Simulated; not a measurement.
# Zr2In2Au4, a composed functional: a self-consistent calculation at fixed positions

Program: an electronic-structure code (development build), plane waves with its own PAW datasets. The cell is strained, with displaced atoms. It was generated, and needn't be a real material.

## Input

Lengths are in Å, energies in eV and positions fractional. Keys for the starting density, mixing and convergence are left out.

```yaml
crystal:
  lattice:
    - [-6.759355, 3.233912, 3.294128]
    - [3.392411, -0.018257, 3.337852]
    - [3.425905, 3.378119, -0.051751]
  atoms:
    - { symbol: Zr, position: [0.254421, 0.742266, 0.731772] }
    - { symbol: Zr, position: [0.746023, 0.233323, 0.271842] }
    - { symbol: In, position: [0.008273, 0.975869, 0.014146] }
    - { symbol: In, position: [0.500679, 0.502252, 0.479037] }
    - { symbol: Au, position: [0.128077, 0.360148, 0.378707] }
    - { symbol: Au, position: [0.632459, 0.861797, 0.903631] }
    - { symbol: Au, position: [0.378797, 0.137963, 0.114844] }
    - { symbol: Au, position: [0.870072, 0.61895, 0.601863] }
kpoints:
  mp_grid: { grid: [3, 5, 5], shift: [0.5, 0.0, 0.0] }
magnetization:
  spin_polarized: false
scf:
  occupations: { method: fermi_dirac }
  lower_state_search: "off"
hamiltonian:
  pseudopotentials: { kind: paw }
  xc: { exchange: r2scan, correlation: pbe }
basis:
  ecutwfc: 500
```

## Result

- Free energy: -72262.6169 eV per cell, -9032.8271 eV per atom (its zero depends on the PAW datasets)
- Energy extrapolated to zero smearing: -72262.5704 eV per cell
- Valence electrons: 126
- k-points at the start of the run: 38
- Spin: not polarised

Electrons near each atom are the smooth valence density's integral over a sphere (radii in Å: Zr 1.40, In 1.40, Au 1.40). The spheres may overlap, only waves up to 11 Å⁻¹ are summed, and the values aren't ionic charges.

| Atom | Electrons |
|---|---|
| Zr 1 | 9.94 |
| Zr 2 | 9.97 |
| In 3 | 11.54 |
| In 4 | 11.57 |
| Au 5 | 18.02 |
| Au 6 | 18.04 |
| Au 7 | 18.05 |
| Au 8 | 18.02 |

Long-wave Fourier components of the smooth valence density, as its integral over the cell times exp(-iG·r), in electrons:

| h k l | d, Å | Re | Im |
|---|---|---|---|
| 1 0 0 | 7.636 | -0.90 | 0.45 |
| 0 0 1 | 4.093 | -1.28 | -4.74 |
| 1 -1 -1 | 4.090 | 2.20 | 2.77 |
| 0 1 0 | 4.059 | -0.80 | 0.29 |
| 1 0 -1 | 3.944 | -1.55 | -1.04 |
| 1 -1 0 | 3.893 | 7.18 | -0.76 |
| 0 1 1 | 3.863 | 5.93 | 0.80 |
| 2 0 0 | 3.818 | 1.16 | -0.96 |
| 2 -1 -1 | 3.394 | -22.0 | -0.01 |
| 1 0 1 | 3.345 | -21.3 | 0.39 |
| 1 1 0 | 3.339 | -21.6 | 0.73 |
| 2 0 -1 | 3.113 | 3.45 | 0.36 |
| 2 -1 0 | 3.078 | -0.34 | -1.68 |
| 1 1 1 | 3.035 | -0.40 | 3.20 |

This state isn't known to be the ground state.
